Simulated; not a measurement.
# IrCe2In7, PBE: a self-consistent calculation at fixed positions

Program: an electronic-structure code (development build), plane waves with its own PAW datasets. The cell is a crystal's, with a point defect. It was generated, and needn't be a real material.

## Input

Lengths are in Å, energies in eV and positions fractional. Keys for the starting density, mixing and convergence are left out.

```yaml
crystal:
  lattice:
    - [4.514777, 0.041217, 0.001864]
    - [0.041217, 4.548586, -0.012026]
    - [0.004867, -0.031397, 11.78391]
  atoms:
    - { symbol: Ir, position: [0.01031, 0.007461, 0.501872] }
    - { symbol: Ce, position: [0.00604, 0.006204, 0.805068] }
    - { symbol: Ce, position: [0.996004, 0.990096, 0.193422] }
    - { symbol: In, position: [0.503803, 0.997257, 0.998926] }
    - { symbol: In, position: [0.995903, 0.502781, 0.000996] }
    - { symbol: In, position: [0.003711, 0.506008, 0.619072] }
    - { symbol: In, position: [0.501866, 0.995019, 0.618816] }
    - { symbol: In, position: [0.997393, 0.496109, 0.380158] }
    - { symbol: In, position: [0.485388, 0.002758, 0.378174] }
    - { symbol: In, position: [0.492244, 0.498152, 0.807049] }
kpoints:
  mp_grid: { grid: [4, 4, 2], shift: [0.0, 0.5, 0.5] }
magnetization:
  spin_polarized: false
scf:
  occupations: { method: fermi_dirac }
  lower_state_search: "off"
hamiltonian:
  pseudopotentials: { kind: paw }
  xc: pbe
basis:
  ecutwfc: 420
```

## Result

- Free energy: -64273.4824 eV per cell, -6427.3482 eV per atom (its zero depends on the PAW datasets)
- Energy extrapolated to zero smearing: -64273.2369 eV per cell
- Valence electrons: 132
- k-points at the start of the run: 16
- Spin: not polarised

Electrons near each atom are the smooth valence density's integral over a sphere (radii in Å: Ir 1.40, Ce 1.40, In 1.40). The spheres may overlap, only waves up to 11 Å⁻¹ are summed, and the values aren't ionic charges.

| Atom | Electrons |
|---|---|
| Ir 1 | 16.24 |
| Ce 2 | 9.47 |
| Ce 3 | 9.35 |
| In 4 | 11.53 |
| In 5 | 11.53 |
| In 6 | 11.70 |
| In 7 | 11.71 |
| In 8 | 11.65 |
| In 9 | 11.67 |
| In 10 | 11.58 |

Long-wave Fourier components of the smooth valence density, as its integral over the cell times exp(-iG·r), in electrons:

| h k l | d, Å | Re | Im |
|---|---|---|---|
| 0 0 1 | 11.784 | -15.7 | 11.7 |
| 0 0 2 | 5.892 | 17.3 | 6.84 |
| 0 1 0 | 4.548 | 18.7 | 0.04 |
| 1 0 0 | 4.514 | 18.7 | -1.83 |
| 0 1 -1 | 4.250 | -11.5 | 9.51 |
| 0 1 1 | 4.235 | -11.3 | -7.95 |
| 1 0 1 | 4.217 | -11.1 | -7.06 |
| 1 0 -1 | 4.214 | -12.0 | 10.5 |
| 0 0 3 | 3.928 | 9.92 | -3.71 |
| 0 1 -2 | 3.610 | 7.66 | 5.57 |
| 0 1 2 | 3.591 | 10.5 | -6.04 |
| 1 0 2 | 3.585 | 10.5 | -6.21 |
| 1 0 -2 | 3.582 | 8.37 | 6.25 |
| 1 1 0 | 3.233 | -19.5 | -1.27 |

This state isn't known to be the ground state.
